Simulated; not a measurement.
# Ba2F2Zn2Sb2, r2SCAN: a self-consistent calculation at fixed positions

Program: an electronic-structure code (development build), plane waves with its own PAW datasets. The cell is strained, with displaced atoms. It was generated, and needn't be a real material.

## Input

Lengths are in Å, energies in eV and positions fractional. Keys for the starting density, mixing and convergence are left out.

```yaml
crystal:
  lattice:
    - [4.425884, 0.003208, 0.024557]
    - [0.003208, 4.512491, -0.021137]
    - [0.054105, -0.04657, 9.709217]
  atoms:
    - { symbol: Ba, position: [0.726567, 0.765114, 0.343472] }
    - { symbol: Ba, position: [0.243131, 0.267335, 0.653838] }
    - { symbol: F, position: [0.222394, 0.76146, 0.489701] }
    - { symbol: F, position: [0.767842, 0.236026, 0.489636] }
    - { symbol: Zn, position: [0.243492, 0.7427, 0.002455] }
    - { symbol: Zn, position: [0.761494, 0.255531, 0.002356] }
    - { symbol: Sb, position: [0.25783, 0.261127, 0.165365] }
    - { symbol: Sb, position: [0.771312, 0.730821, 0.837834] }
kpoints:
  mp_grid: { grid: [4, 4, 2], shift: [0.5, 0.5, 0.5] }
magnetization:
  spin_polarized: false
scf:
  occupations: { method: fermi_dirac, width: 0.0195 }
  lower_state_search: "off"
hamiltonian:
  pseudopotentials: { kind: paw }
  xc: r2scan
basis:
  ecutwfc: 500
```

## Result

- Free energy: -33208.1896 eV per cell, -4151.0237 eV per atom (its zero depends on the PAW datasets)
- Energy extrapolated to zero smearing: -33208.1896 eV per cell
- Valence electrons: 88
- k-points at the start of the run: 16
- Spin: not polarised

Electrons near each atom are the smooth valence density's integral over a sphere (radii in Å: Ba 1.40, F 0.96, Zn 1.40, Sb 1.40). The spheres may overlap, only waves up to 11 Å⁻¹ are summed, and the values aren't ionic charges.

| Atom | Electrons |
|---|---|
| Ba 1 | 7.34 |
| Ba 2 | 7.32 |
| F 3 | 6.72 |
| F 4 | 6.73 |
| Zn 5 | 11.19 |
| Zn 6 | 11.19 |
| Sb 7 | 13.26 |
| Sb 8 | 13.26 |

Long-wave Fourier components of the smooth valence density, as its integral over the cell times exp(-iG·r), in electrons:

| h k l | d, Å | Re | Im |
|---|---|---|---|
| 0 0 1 | 9.708 | 14.0 | -1.49 |
| 0 0 2 | 4.854 | 17.4 | 1.25 |
| 0 1 0 | 4.512 | -2.09 | -0.02 |
| 1 0 0 | 4.426 | 3.34 | -0.09 |
| 0 1 -1 | 4.107 | 7.41 | 1.64 |
| 0 1 1 | 4.077 | -13.1 | -1.21 |
| 1 0 1 | 4.044 | -10.1 | 2.60 |
| 1 0 -1 | 4.010 | 10.3 | -2.26 |
| 0 1 -2 | 3.321 | 25.6 | -0.24 |
| 0 1 2 | 3.289 | -23.2 | 0.67 |
| 1 0 2 | 3.289 | -21.8 | 1.32 |
| 1 0 -2 | 3.252 | 26.4 | -0.75 |
| 0 0 3 | 3.236 | -5.11 | -2.28 |
| 1 1 0 | 3.162 | 2.62 | 1.56 |

This state isn't known to be the ground state.
